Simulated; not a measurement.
# GeBaAg2Se4, a composed functional: a self-consistent calculation at fixed positions

Program: an electronic-structure code (development build), plane waves with its own PAW datasets. The cell is disordered. It was generated, and needn't be a real material.

## Input

Lengths are in Å, energies in eV and positions fractional. Keys for the starting density, mixing and convergence are left out.

```yaml
crystal:
  lattice:
    - [6.167255, 0.036905, 0.619914]
    - [0.517465, 6.852045, -1.209842]
    - [0.704265, 1.093034, 5.219195]
  atoms:
    - { symbol: Ge, position: [0.651013, 0.54535, 0.040844] }
    - { symbol: Ba, position: [0.134208, 0.303412, 0.075204] }
    - { symbol: Ag, position: [0.638527, 0.740259, 0.546129] }
    - { symbol: Ag, position: [0.12942, 0.63953, 0.564417] }
    - { symbol: Se, position: [0.465108, 0.317118, 0.467825] }
    - { symbol: Se, position: [0.812023, 0.266993, 0.675279] }
    - { symbol: Se, position: [0.391617, 0.877158, 0.160854] }
    - { symbol: Se, position: [0.837609, 0.916472, 0.933746] }
kpoints:
  mp_grid: { grid: [3, 3, 4], shift: [0.0, 0.0, 0.5] }
magnetization:
  spin_polarized: false
scf:
  occupations: { method: methfessel_paxton, width: 0.0148 }
  lower_state_search: "off"
hamiltonian:
  pseudopotentials: { kind: paw }
  xc:
    exchange: { pbe: { weight: 1.0, kappa: 0.61, mu: 0.119 } }
    correlation: { pbe: { weight: 1.0, beta: 0.0783 } }
basis:
  ecutwfc: 420
```

## Result

- Free energy: -46735.1848 eV per cell, -5841.8981 eV per atom (its zero depends on the PAW datasets)
- Energy extrapolated to zero smearing: -46735.1847 eV per cell
- Valence electrons: 126
- k-points at the start of the run: 18
- Spin: not polarised

Electrons near each atom are the smooth valence density's integral over a sphere (radii in Å: Ge 1.40, Ba 1.40, Ag 1.40, Se 1.40). The spheres may overlap, only waves up to 11 Å⁻¹ are summed, and the values aren't ionic charges.

| Atom | Electrons |
|---|---|
| Ge 1 | 12.57 |
| Ba 2 | 7.34 |
| Ag 3 | 17.78 |
| Ag 4 | 17.82 |
| Se 5 | 14.83 |
| Se 6 | 14.84 |
| Se 7 | 14.79 |
| Se 8 | 14.73 |

Long-wave Fourier components of the smooth valence density, as the integral over the cell of the density times exp(-iG·r), in electrons:

| h k l | d, Å | Re | Im |
|---|---|---|---|
| 0 1 0 | 6.961 | -11.3 | 16.6 |
| 1 0 0 | 6.026 | -13.9 | 18.6 |
| 0 0 1 | 5.234 | -13.1 | 8.49 |
| 1 1 0 | 4.684 | 1.97 | -1.68 |
| 1 0 1 | 4.487 | -13.7 | 27.3 |
| 1 -1 0 | 4.438 | 2.45 | 6.73 |
| 0 1 1 | 4.240 | 22.4 | -2.84 |
| 0 1 -1 | 4.129 | 15.0 | 5.36 |
| 1 1 1 | 3.887 | -13.9 | -10.3 |
| 1 -1 1 | 3.666 | 5.31 | 0.99 |
| 1 0 -1 | 3.571 | 26.0 | -11.0 |
| 0 2 0 | 3.481 | -24.1 | 15.2 |
| 1 1 -1 | 3.195 | 13.2 | -25.9 |
| 1 -1 -1 | 3.160 | 20.2 | 5.45 |

This state isn't known to be the ground state.
